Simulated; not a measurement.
# Tb2GeAu, PBE: a self-consistent calculation at fixed positions

Program: an electronic-structure code (development build), plane waves with its own PAW datasets. The cell is a known structure type with other elements put in, then strained and with its atoms displaced. It was generated, and needn't be a real material.

## Input

Lengths are in Å, energies in eV and positions fractional. Keys for the starting density, mixing and convergence are left out.

```yaml
crystal:
  lattice:
    - [-0.052928, 3.424717, 3.492023]
    - [3.425531, -0.069416, 3.508511]
    - [3.393851, 3.409525, -0.037736]
  atoms:
    - { symbol: Tb, position: [0.267083, 0.264216, 0.2383] }
    - { symbol: Tb, position: [0.542755, 0.529202, 0.478234] }
    - { symbol: Ge, position: [0.040656, 0.028296, 0.908566] }
    - { symbol: Au, position: [0.825675, 0.736338, 0.738055] }
kpoints:
  mp_grid: { grid: [5, 5, 5], shift: [0.5, 0.5, 0.0] }
magnetization:
  spin_polarized: false
scf:
  occupations: { method: fermi_dirac }
  lower_state_search: "off"
hamiltonian:
  pseudopotentials: { kind: paw }
  xc: pbe
basis:
  ecutwfc: 420
```

## Result

- Free energy: -37323.4716 eV per cell, -9330.8679 eV per atom (its zero depends on the PAW datasets)
- Energy extrapolated to zero smearing: -37322.8058 eV per cell
- Valence electrons: 71
- k-points at the start of the run: 63
- Spin: not polarised

Electrons near each atom are the smooth valence density's integral over a sphere (radii in Å: Tb 1.40, Ge 1.40, Au 1.40). The spheres may overlap, only waves up to 11 Å⁻¹ are summed, and the values aren't ionic charges.

| Atom | Electrons |
|---|---|
| Tb 1 | 17.17 |
| Tb 2 | 17.14 |
| Ge 3 | 12.98 |
| Au 4 | 17.91 |

Long-wave Fourier components of the smooth valence density, as its integral over the cell times exp(-iG·r), in electrons:

| h k l | d, Å | Re | Im |
|---|---|---|---|
| 0 1 0 | 4.051 | -5.33 | 0.92 |
| 1 0 0 | 4.026 | 2.37 | -0.31 |
| 0 0 1 | 4.000 | -4.62 | 4.48 |
| 1 1 1 | 3.943 | -4.91 | 6.21 |
| 1 1 0 | 3.519 | -3.77 | -2.60 |
| 1 0 1 | 3.451 | -2.24 | 7.11 |
| 0 1 1 | 3.435 | -3.28 | 1.55 |
| 0 1 -1 | 2.483 | 34.9 | -10.4 |
| 1 0 -1 | 2.466 | 32.4 | -16.8 |
| 1 -1 0 | 2.465 | 36.1 | -6.74 |
| 1 2 1 | 2.450 | 35.9 | -9.21 |
| 2 1 1 | 2.445 | 32.7 | -15.3 |
| 1 1 2 | 2.405 | 34.2 | 1.10 |
| 1 2 0 | 2.124 | -0.46 | 1.26 |

This state isn't known to be the ground state.
